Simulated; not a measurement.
# Pd3BPr, PBE: a self-consistent calculation at fixed positions

Program: an electronic-structure code (development build), plane waves with its own PAW datasets. The cell is a known structure type with other elements put in, then strained and with its atoms displaced. It was generated, and needn't be a real material.

## Input

Lengths are in Å, energies in eV and positions fractional. Keys for the starting density, mixing and convergence are left out.

```yaml
crystal:
  lattice:
    - [4.085316, -0.112361, -0.037956]
    - [-0.112361, 3.77924, 0.066229]
    - [-0.048084, 0.083901, 5.1732]
  atoms:
    - { symbol: Pd, position: [0.031596, 0.452689, 0.527274] }
    - { symbol: Pd, position: [0.465897, 0.035653, 0.551544] }
    - { symbol: B, position: [0.52979, 0.566635, 0.640309] }
    - { symbol: Pr, position: [0.983522, 0.054765, 0.047419] }
    - { symbol: Pd, position: [0.521356, 0.509421, 0.135863] }
kpoints:
  mp_grid: { grid: [5, 5, 4], shift: [0.5, 0.5, 0.5] }
magnetization:
  spin_polarized: true
scf:
  occupations: { method: fermi_dirac }
hamiltonian:
  pseudopotentials: { kind: paw }
  xc: pbe
basis:
  ecutwfc: 420
```

## Result

- Free energy: -28010.3974 eV per cell, -5602.0795 eV per atom (its zero depends on the PAW datasets)
- Energy extrapolated to zero smearing: -28010.2940 eV per cell
- Valence electrons: 70
- k-points at the start of the run: 50
- Spin: collinear
- Total spin moment of the cell: about 2.1 μB

Electrons near each atom are the smooth valence density's integral over a sphere (radii in Å: Pd 1.40, B 1.15, Pr 1.40). The spheres may overlap, only waves up to 11 Å⁻¹ are summed, and the values aren't ionic charges. The spin moments are the program's own, from other spheres that don't overlap.

| Atom | Electrons | Spin moment, μB |
|---|---|---|
| Pd 1 | 17.62 | -0.01 |
| Pd 2 | 17.86 | -0.01 |
| B 3 | 3.24 | -0.01 |
| Pr 4 | 10.59 | 1.99 |
| Pd 5 | 17.48 | -0.04 |

Long-wave Fourier components of the smooth valence density, as its integral over the cell times exp(-iG·r), in electrons:

| h k l | d, Å | Re | Im |
|---|---|---|---|
| 0 0 1 | 5.170 | -12.0 | -5.07 |
| 1 0 0 | 4.080 | -7.91 | -2.68 |
| 0 1 0 | 3.773 | -7.95 | -7.92 |
| 1 0 -1 | 3.230 | -4.21 | 1.96 |
| 1 0 1 | 3.176 | 0.64 | 10.7 |
| 0 1 1 | 3.097 | -0.65 | 12.2 |
| 0 1 -1 | 3.001 | -2.54 | -3.90 |
| 1 -1 0 | 2.852 | -2.85 | 2.33 |
| 1 1 0 | 2.695 | -5.20 | -4.77 |
| 0 0 2 | 2.585 | 19.8 | -23.1 |
| 1 -1 -1 | 2.537 | 26.5 | 12.7 |
| 1 -1 1 | 2.459 | 26.2 | -11.5 |
| 1 1 1 | 2.402 | 26.2 | -13.0 |
| 1 1 -1 | 2.378 | 28.1 | 11.0 |

This state isn't known to be the ground state. An open f shell has many self-consistent states, and a run often ends in a higher one.
